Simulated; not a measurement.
# B4Ir4Ca2, a composed functional: a self-consistent calculation at fixed positions

Program: an electronic-structure code (development build), plane waves with its own PAW datasets. The cell is a slab in vacuum. It was generated, and needn't be a real material.

## Input

Lengths are in Å, energies in eV and positions fractional. Keys for the starting density, mixing and convergence are left out.

```yaml
crystal:
  lattice:
    - [5.521536, 0.0, 0.0]
    - [-1.573347, 5.972954, 0.0]
    - [0.0, 0.0, 20.63119546]
  atoms:
    - { symbol: B, position: [0.397872, 0.960339, 0.41199745] }
    - { symbol: B, position: [0.882848, 0.827255, 0.49263372] }
    - { symbol: B, position: [0.267139, 0.420036, 0.4402341] }
    - { symbol: B, position: [0.279896, 0.206245, 0.57757404] }
    - { symbol: Ir, position: [0.077231, 0.692038, 0.42206497] }
    - { symbol: Ir, position: [0.214755, 0.071526, 0.47783942] }
    - { symbol: Ir, position: [0.540221, 0.685883, 0.4277269] }
    - { symbol: Ir, position: [0.950922, 0.937593, 0.58800255] }
    - { symbol: Ca, position: [0.363328, 0.768311, 0.55148377] }
    - { symbol: Ca, position: [0.762597, 0.313813, 0.50783177] }
kpoints:
  mp_grid: { grid: [4, 3, 1], shift: [0.5, 0.5, 0.0] }
magnetization:
  spin_polarized: false
scf:
  occupations: { method: fermi_dirac, width: 0.064 }
  lower_state_search: "off"
hamiltonian:
  pseudopotentials: { kind: paw }
  xc: { exchange: r2scan, correlation: pbe }
efield:
  axis: 3
  dipole_correction: true
basis:
  ecutwfc: 500
```

## Result

- Free energy: -52051.2171 eV per cell, -5205.1217 eV per atom (its zero depends on the PAW datasets)
- Energy extrapolated to zero smearing: -52051.1906 eV per cell
- Valence electrons: 100
- k-points at the start of the run: 6
- Spin: not polarised

Electrons near each atom are the smooth valence density's integral over a sphere (radii in Å: B 1.15, Ir 1.40, Ca 1.40). The spheres may overlap, only waves up to 11 Å⁻¹ are summed, and the values aren't ionic charges.

| Atom | Electrons |
|---|---|
| B 1 | 3.14 |
| B 2 | 3.12 |
| B 3 | 2.91 |
| B 4 | 2.52 |
| Ir 5 | 16.25 |
| Ir 6 | 16.54 |
| Ir 7 | 16.29 |
| Ir 8 | 16.06 |
| Ca 9 | 8.55 |
| Ca 10 | 8.33 |

Long-wave Fourier components of the smooth valence density, as the integral over the cell of the density times exp(-iG·r), in electrons:

| h k l | d, Å | Re | Im |
|---|---|---|---|
| 0 0 1 | 20.631 | -90.7 | -6.61 |
| 0 0 2 | 10.316 | 66.2 | 12.1 |
| 0 0 3 | 6.877 | -34.5 | -15.4 |
| 0 1 0 | 5.973 | 15.7 | 26.3 |
| 0 1 1 | 5.737 | -6.74 | -12.1 |
| 0 1 -1 | 5.737 | -21.7 | -32.3 |
| 1 0 0 | 5.339 | 10.0 | -15.3 |
| 1 0 1 | 5.169 | -13.0 | 20.1 |
| 1 0 -1 | 5.169 | -3.91 | 8.33 |
| 0 1 2 | 5.169 | -2.02 | -5.39 |
| 0 1 -2 | 5.169 | 23.1 | 28.0 |
| 0 0 4 | 5.158 | 5.02 | 16.1 |
| 1 0 2 | 4.742 | 12.2 | -20.9 |
| 1 0 -2 | 4.742 | -3.50 | -1.86 |

This state isn't known to be the ground state.
